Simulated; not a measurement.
# Dy2Sb2Au2, PBE: a self-consistent calculation at fixed positions

Program: an electronic-structure code (development build), plane waves with its own PAW datasets. The cell is a crystal's, with a point defect. It was generated, and needn't be a real material.

## Input

Lengths are in Å, energies in eV and positions fractional. Keys for the starting density, mixing and convergence are left out.

```yaml
crystal:
  lattice:
    - [-3.308174, 6.709704, 3.428785]
    - [3.266806, 0.048362, 3.290693]
    - [3.315651, 3.358832, -0.000483]
  atoms:
    - { symbol: Dy, position: [0.987927, 0.018142, 0.014253] }
    - { symbol: Sb, position: [0.529233, 0.506404, 0.930343] }
    - { symbol: Dy, position: [0.268378, 0.799476, 0.46971] }
    - { symbol: Sb, position: [0.749694, 0.263754, 0.454792] }
    - { symbol: Au, position: [0.129341, 0.425918, 0.237637] }
    - { symbol: Au, position: [0.610873, 0.864941, 0.230034] }
kpoints:
  mp_grid: { grid: [3, 5, 5], shift: [0.5, 0.0, 0.5] }
magnetization:
  spin_polarized: false
scf:
  occupations: { method: fermi_dirac }
  lower_state_search: "off"
hamiltonian:
  pseudopotentials: { kind: paw }
  xc: pbe
basis:
  ecutwfc: 420
```

## Result

- Free energy: -60472.2506 eV per cell, -10078.7084 eV per atom (its zero depends on the PAW datasets)
- Energy extrapolated to zero smearing: -60471.4526 eV per cell
- Valence electrons: 108
- k-points at the start of the run: 38
- Spin: not polarised

Electrons near each atom are the smooth valence density's integral over a sphere (radii in Å: Dy 1.40, Sb 1.40, Au 1.40). The spheres may overlap, only waves up to 11 Å⁻¹ are summed, and the values aren't ionic charges.

| Atom | Electrons |
|---|---|
| Dy 1 | 18.01 |
| Sb 2 | 13.15 |
| Dy 3 | 18.05 |
| Sb 4 | 13.15 |
| Au 5 | 18.04 |
| Au 6 | 18.10 |

Long-wave Fourier components of the smooth valence density, as the integral over the cell of the density times exp(-iG·r), in electrons:

| h k l | d, Å | Re | Im |
|---|---|---|---|
| 1 0 0 | 7.760 | 1.39 | -2.23 |
| 1 0 1 | 4.021 | 4.59 | 3.06 |
| 0 1 1 | 3.982 | 5.19 | -7.28 |
| 0 1 0 | 3.961 | 4.39 | 6.52 |
| 2 0 0 | 3.880 | 1.22 | -26.1 |
| 0 0 1 | 3.849 | 2.47 | -30.5 |
| 1 1 1 | 3.848 | 0.14 | 28.7 |
| 1 -1 0 | 3.774 | -4.45 | 24.6 |
| 2 0 1 | 3.344 | 21.1 | -0.41 |
| 1 1 0 | 3.324 | 20.3 | -6.66 |
| 1 -1 -1 | 3.301 | 18.9 | -4.81 |
| 2 1 1 | 3.082 | 15.9 | -3.03 |
| 1 0 -1 | 3.067 | 7.31 | 10.4 |
| 2 -1 0 | 3.017 | 2.18 | 11.0 |

This state isn't known to be the ground state. Spin polarisation was switched off, and a magnetic state may lie much lower.
